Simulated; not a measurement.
# Pb2O2Na, PBE: a self-consistent calculation at fixed positions

Program: an electronic-structure code (development build), plane waves with its own PAW datasets. The cell is a known structure type with other elements put in, then strained and with its atoms displaced. It was generated, and needn't be a real material.

## Input

Lengths are in Å, energies in eV and positions fractional. Keys for the starting density, mixing and convergence are left out.

```yaml
crystal:
  lattice:
    - [-0.211402, 3.870279, -0.024237]
    - [3.628011, -0.211402, -0.067397]
    - [1.820346, 1.86973, -6.339223]
  atoms:
    - { symbol: Pb, position: [0.149238, 0.146903, 0.707375] }
    - { symbol: Pb, position: [0.843654, 0.845257, 0.299861] }
    - { symbol: O, position: [0.755464, 0.247221, 0.499206] }
    - { symbol: O, position: [0.243726, 0.739268, 0.508099] }
    - { symbol: Na, position: [0.498394, 0.496011, 0.002403] }
kpoints:
  mp_grid: { grid: [5, 5, 3], shift: [0.5, 0.5, 0.5] }
magnetization:
  spin_polarized: false
scf:
  occupations: { method: fermi_dirac, width: 0.0705 }
  lower_state_search: "off"
hamiltonian:
  pseudopotentials: { kind: paw }
  xc: pbe
basis:
  ecutwfc: 420
```

## Result

- Free energy: -26431.9840 eV per cell, -5286.3968 eV per atom (its zero depends on the PAW datasets)
- Energy extrapolated to zero smearing: -26431.9756 eV per cell
- Valence electrons: 49
- k-points at the start of the run: 38
- Spin: not polarised

Electrons near each atom are the smooth valence density's integral over a sphere (radii in Å: Pb 1.40, O 0.95, Na 1.40). The spheres may overlap, only waves up to 11 Å⁻¹ are summed, and the values aren't ionic charges.

| Atom | Electrons |
|---|---|
| Pb 1 | 12.13 |
| Pb 2 | 12.12 |
| O 3 | 5.68 |
| O 4 | 5.68 |
| Na 5 | 8.35 |

Long-wave Fourier components of the smooth valence density, as its integral over the cell times exp(-iG·r), in electrons:

| h k l | d, Å | Re | Im |
|---|---|---|---|
| 0 0 1 | 6.290 | -9.88 | 0.29 |
| 1 0 1 | 3.699 | 4.02 | 0.03 |
| 1 0 0 | 3.666 | 3.60 | 0.16 |
| 0 1 1 | 3.504 | 3.58 | -0.05 |
| 0 1 0 | 3.435 | 2.84 | 0.07 |
| 0 0 2 | 3.145 | 2.86 | -0.03 |
| 1 0 2 | 2.859 | -19.8 | 0.45 |
| 1 0 -1 | 2.814 | -20.2 | -0.77 |
| 1 -1 0 | 2.796 | 11.7 | 0.21 |
| 0 1 2 | 2.788 | -19.0 | 0.30 |
| 0 1 -1 | 2.686 | -18.3 | -0.82 |
| 1 -1 -1 | 2.571 | 10.6 | -0.21 |
| 1 -1 1 | 2.538 | 10.9 | -0.61 |
| 1 1 1 | 2.497 | 10.3 | 0.24 |

This state isn't known to be the ground state.
